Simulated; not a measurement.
# NY, PBE: a self-consistent calculation at fixed positions

Program: an electronic-structure code (development build), plane waves with its own PAW datasets. The cell is a known structure type with other elements put in, at an estimated volume, with no exact symmetry. It was generated, and needn't be a real material.

## Input

Lengths are in Å, energies in eV and positions fractional. Keys for the starting density, mixing and convergence are left out.

```yaml
crystal:
  lattice:
    - [-0.03905345, 2.55006399, 2.54221517]
    - [2.45177596, -0.01263851, 2.51580024]
    - [2.43832649, 2.51019859, 0.00081195]
  atoms:
    - { symbol: "N", position: [0.96708, 0.945574, 0.999788] }
    - { symbol: "Y", position: [0.528925, 0.569922, 0.486924] }
kpoints:
  mp_grid: { grid: [6, 6, 6], shift: [0.0, 0.0, 0.0] }
magnetization:
  spin_polarized: false
scf:
  occupations: { method: fermi_dirac, width: 0.0348 }
  lower_state_search: "off"
hamiltonian:
  pseudopotentials: { kind: paw }
  xc: pbe
basis:
  ecutwfc: 420
```

## Result

- Free energy: -4235.5713 eV per cell, -2117.7857 eV per atom (its zero depends on the PAW datasets)
- Energy extrapolated to zero smearing: -4235.5713 eV per cell
- Valence electrons: 16
- k-points at the start of the run: 112
- Spin: not polarised

Electrons near each atom are the smooth valence density's integral over a sphere (radii in Å: N 1.02, Y 1.40). The spheres may overlap, only waves up to 11 Å⁻¹ are summed, and the values aren't ionic charges.

| Atom | Electrons |
|---|---|
| N 1 | 4.86 |
| Y 2 | 9.16 |

Long-wave Fourier components of the smooth valence density, as its integral over the cell times exp(-iG·r), in electrons:

| h k l | d, Å | Re | Im |
|---|---|---|---|
| 1 0 0 | 2.938 | -1.68 | 1.65 |
| 0 1 0 | 2.897 | -1.38 | 3.33 |
| 1 1 1 | 2.877 | -1.45 | 4.41 |
| 0 0 1 | 2.877 | -1.62 | -0.41 |
| 1 0 1 | 2.536 | 7.26 | 0.20 |
| 1 1 0 | 2.528 | 5.99 | -0.86 |
| 0 1 1 | 2.464 | 6.58 | -0.43 |
| 2 1 1 | 1.800 | 2.84 | -0.34 |
| 1 -1 0 | 1.786 | 3.69 | 0.33 |
| 0 1 -1 | 1.781 | 3.34 | -0.52 |
| 1 0 -1 | 1.774 | 3.54 | -0.23 |
| 1 2 1 | 1.756 | 2.12 | -0.52 |
| 1 1 2 | 1.749 | 3.15 | -0.11 |
| 2 0 1 | 1.540 | -0.37 | 0.83 |

This state isn't known to be the ground state.
